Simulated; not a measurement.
# CF2H2, r2SCANh: a self-consistent calculation at fixed positions

Program: an electronic-structure code (development build), plane waves with its own PAW datasets. The system is an isolated atom, molecule or cluster in a periodic box.

## Input

Lengths are in Å, energies in eV and positions fractional. Keys for the starting density, mixing and convergence are left out.

```yaml
crystal:
  lattice:
    - [8.945952, 0.0, 0.0]
    - [0.0, 9.433134, 0.0]
    - [0.0, 0.0, 9.268107]
  atoms:
    - { symbol: C, position: [0.472082041, 0.481189349, 0.489847473], spin: 0.3333 }
    - { symbol: F, position: [0.596625666, 0.484750219, 0.402934654], spin: 0.3333 }
    - { symbol: H, position: [0.509536892, 0.466595086, 0.597065346] }
    - { symbol: H, position: [0.404114014, 0.397810839, 0.454841171] }
    - { symbol: F, position: [0.403374334, 0.602189161, 0.475087221], spin: 0.3333 }
kpoints:
  mp_grid: { grid: [1, 1, 1], shift: [0, 0, 0] }
magnetization:
  spin_polarized: true
scf:
  occupations: { method: fermi_dirac }
hamiltonian:
  pseudopotentials: { kind: paw }
  xc: r2scanh
basis:
  ecutwfc: 500
total_charge: 1
```

## Result

- Free energy: -1891.4551 eV per cell, -378.2910 eV per atom (its zero depends on the PAW datasets)
- Valence electrons: 19
- k-points at the start of the run: 1
- Spin: collinear
- Total spin moment of the cell: about 1.0 μB

Electrons near each atom are the smooth valence density's integral over a sphere (radii in Å: C 1.06, F 0.96, H 0.66). The spheres may overlap, only waves up to 11 Å⁻¹ are summed, and the values aren't ionic charges. The spin moments are the program's own, from other spheres that don't overlap.

| Atom | Electrons | Spin moment, μB |
|---|---|---|
| C 1 | 5.35 | 0.03 |
| F 2 | 6.69 | 0.26 |
| H 3 | 0.83 | 0.10 |
| H 4 | 0.85 | 0.09 |
| F 5 | 6.79 | 0.20 |

Long-wave Fourier components of the smooth valence density, as its integral over the cell times exp(-iG·r), in electrons:

| h k l | d, Å | Re | Im |
|---|---|---|---|
| 0 1 0 | 9.433 | -16.8 | 2.38 |
| 0 0 1 | 9.268 | -16.9 | -4.90 |
| 1 0 0 | 8.946 | -15.7 | -0.96 |
| 0 1 1 | 6.611 | 15.1 | 2.09 |
| 0 1 -1 | 6.611 | 14.7 | -6.94 |
| 1 1 0 | 6.491 | 16.3 | -1.68 |
| 1 -1 0 | 6.491 | 11.7 | 1.94 |
| 1 0 1 | 6.437 | 15.4 | 5.41 |
| 1 0 -1 | 6.437 | 12.6 | -2.34 |
| 1 1 1 | 5.317 | -16.2 | -2.90 |
| 1 1 -1 | 5.317 | -12.9 | 5.17 |
| 1 -1 1 | 5.317 | -11.5 | -5.66 |
| 1 -1 -1 | 5.317 | -8.90 | 0.52 |
| 0 2 0 | 4.717 | 11.5 | -3.13 |

This state isn't known to be the ground state.
